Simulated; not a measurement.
# B2Re6, r2SCAN: a self-consistent calculation at fixed positions

Program: an electronic-structure code (development build), plane waves with its own PAW datasets. The cell matches entry 1511311 of the Crystallography Open Database, at 1.016 times its volume per atom.

## Input

Lengths are in Å, energies in eV and positions fractional. Keys for the starting density, mixing and convergence are left out.

```yaml
crystal:
  lattice:
    - [1.45267412, 4.68122979, 0.0]
    - [1.45267412, -4.68122979, 0.0]
    - [0.0, 0.0, -7.29654587]
  atoms:
    - { symbol: B, position: [0.744, 0.256, 0.75] }
    - { symbol: B, position: [0.256, 0.744, 0.25] }
    - { symbol: Re, position: [0.4262, 0.5738, 0.75] }
    - { symbol: Re, position: [0.5738, 0.4262, 0.25] }
    - { symbol: Re, position: [0.1345, 0.8655, 0.938] }
    - { symbol: Re, position: [0.8655, 0.1345, 0.438] }
    - { symbol: Re, position: [0.8655, 0.1345, 0.062] }
    - { symbol: Re, position: [0.1345, 0.8655, 0.562] }
kpoints:
  mp_grid: { grid: [6, 6, 3], shift: [0.0, 0.0, 0.5] }
magnetization:
  spin_polarized: false
scf:
  occupations: { method: fermi_dirac }
  lower_state_search: "off"
hamiltonian:
  pseudopotentials: { kind: paw }
  xc: r2scan
basis:
  ecutwfc: 500
```

## Result

- Free energy: -65599.8681 eV per cell, -8199.9835 eV per atom (its zero depends on the PAW datasets)
- Energy extrapolated to zero smearing: -65599.8027 eV per cell
- Valence electrons: 96
- k-points at the start of the run: 26
- Spin: not polarised

Electrons near each atom are the smooth valence density's integral over a sphere (radii in Å: B 1.15, Re 1.40). The spheres may overlap, only waves up to 11 Å⁻¹ are summed, and the values aren't ionic charges.

| Atom | Electrons |
|---|---|
| B 1 | 3.32 |
| B 2 | 3.32 |
| Re 3 | 13.97 |
| Re 4 | 13.97 |
| Re 5 | 14.03 |
| Re 6 | 14.03 |
| Re 7 | 14.03 |
| Re 8 | 14.03 |

Long-wave Fourier components of the smooth valence density, as its integral over the cell times exp(-iG·r), in electrons:

| h k l | d, Å | Re | Im |
|---|---|---|---|
| 1 -1 0 | 4.681 | 4.11 | 0.00 |
| 1 -1 1 | 3.940 | -0.64 | 0.00 |
| 1 -1 -1 | 3.940 | 0.64 | 0.00 |
| 0 0 2 | 3.648 | 4.86 | 0.00 |
| 1 -1 2 | 2.878 | -9.41 | 0.00 |
| 1 -1 -2 | 2.878 | -9.41 | 0.00 |
| 1 0 0 | 2.775 | 6.40 | 0.00 |
| 0 1 0 | 2.775 | 6.40 | 0.00 |
| 1 0 1 | 2.594 | 11.9 | 0.00 |
| 1 0 -1 | 2.594 | -11.9 | 0.00 |
| 0 1 1 | 2.594 | -11.9 | 0.00 |
| 0 1 -1 | 2.594 | 11.9 | 0.00 |
| 2 -2 0 | 2.341 | -24.8 | 0.00 |
| 2 -2 1 | 2.229 | -12.8 | 0.00 |

This state isn't known to be the ground state.
